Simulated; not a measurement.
# GaAg, PBE: a self-consistent calculation at fixed positions

Program: an electronic-structure code (development build), plane waves with its own PAW datasets. The cell matches entry 1509342 of the Crystallography Open Database, at 1.001 times its volume per atom.

## Input

Lengths are in Å, energies in eV and positions fractional. Keys for the starting density, mixing and convergence are left out.

```yaml
crystal:
  lattice:
    - [3.172044, 0.0, 0.0]
    - [0.0, 3.172044, 0.0]
    - [0.0, 0.0, 3.172044]
  atoms:
    - { symbol: Ga, position: [0.5, 0.5, 0.5] }
    - { symbol: Ag, position: [0.0, 0.0, 0.0] }
kpoints:
  mp_grid: { grid: [6, 6, 6], shift: [0.5, 0.5, 0.5] }
magnetization:
  spin_polarized: false
scf:
  occupations: { method: fermi_dirac }
  lower_state_search: "off"
hamiltonian:
  pseudopotentials: { kind: paw }
  xc: pbe
basis:
  ecutwfc: 420
```

## Result

- Free energy: -11373.3196 eV per cell, -5686.6598 eV per atom (its zero depends on the PAW datasets)
- Energy extrapolated to zero smearing: -11373.3073 eV per cell
- Valence electrons: 32
- k-points at the start of the run: 10
- Spin: not polarised

Electrons near each atom are the smooth valence density's integral over a sphere (radii in Å: Ga 1.40, Ag 1.40). The spheres may overlap, only waves up to 11 Å⁻¹ are summed, and the values aren't ionic charges.

| Atom | Electrons |
|---|---|
| Ga 1 | 12.13 |
| Ag 2 | 18.20 |

Long-wave Fourier components of the smooth valence density, as its integral over the cell times exp(-iG·r), in electrons:

| h k l | d, Å | Re | Im |
|---|---|---|---|
| 0 0 1 | 3.172 | 3.76 | 0.00 |
| 0 1 0 | 3.172 | 3.76 | 0.00 |
| 1 0 0 | 3.172 | 3.76 | 0.00 |
| 0 1 1 | 2.243 | 17.2 | 0.00 |
| 0 1 -1 | 2.243 | 17.2 | 0.00 |
| 1 0 1 | 2.243 | 17.2 | 0.00 |
| 1 0 -1 | 2.243 | 17.2 | 0.00 |
| 1 1 0 | 2.243 | 17.2 | 0.00 |
| 1 -1 0 | 2.243 | 17.2 | 0.00 |
| 1 1 1 | 1.831 | 0.88 | 0.00 |
| 1 1 -1 | 1.831 | 0.88 | 0.00 |
| 1 -1 1 | 1.831 | 0.88 | 0.00 |
| 1 -1 -1 | 1.831 | 0.88 | 0.00 |
| 0 0 2 | 1.586 | 11.4 | 0.00 |

This state isn't known to be the ground state.
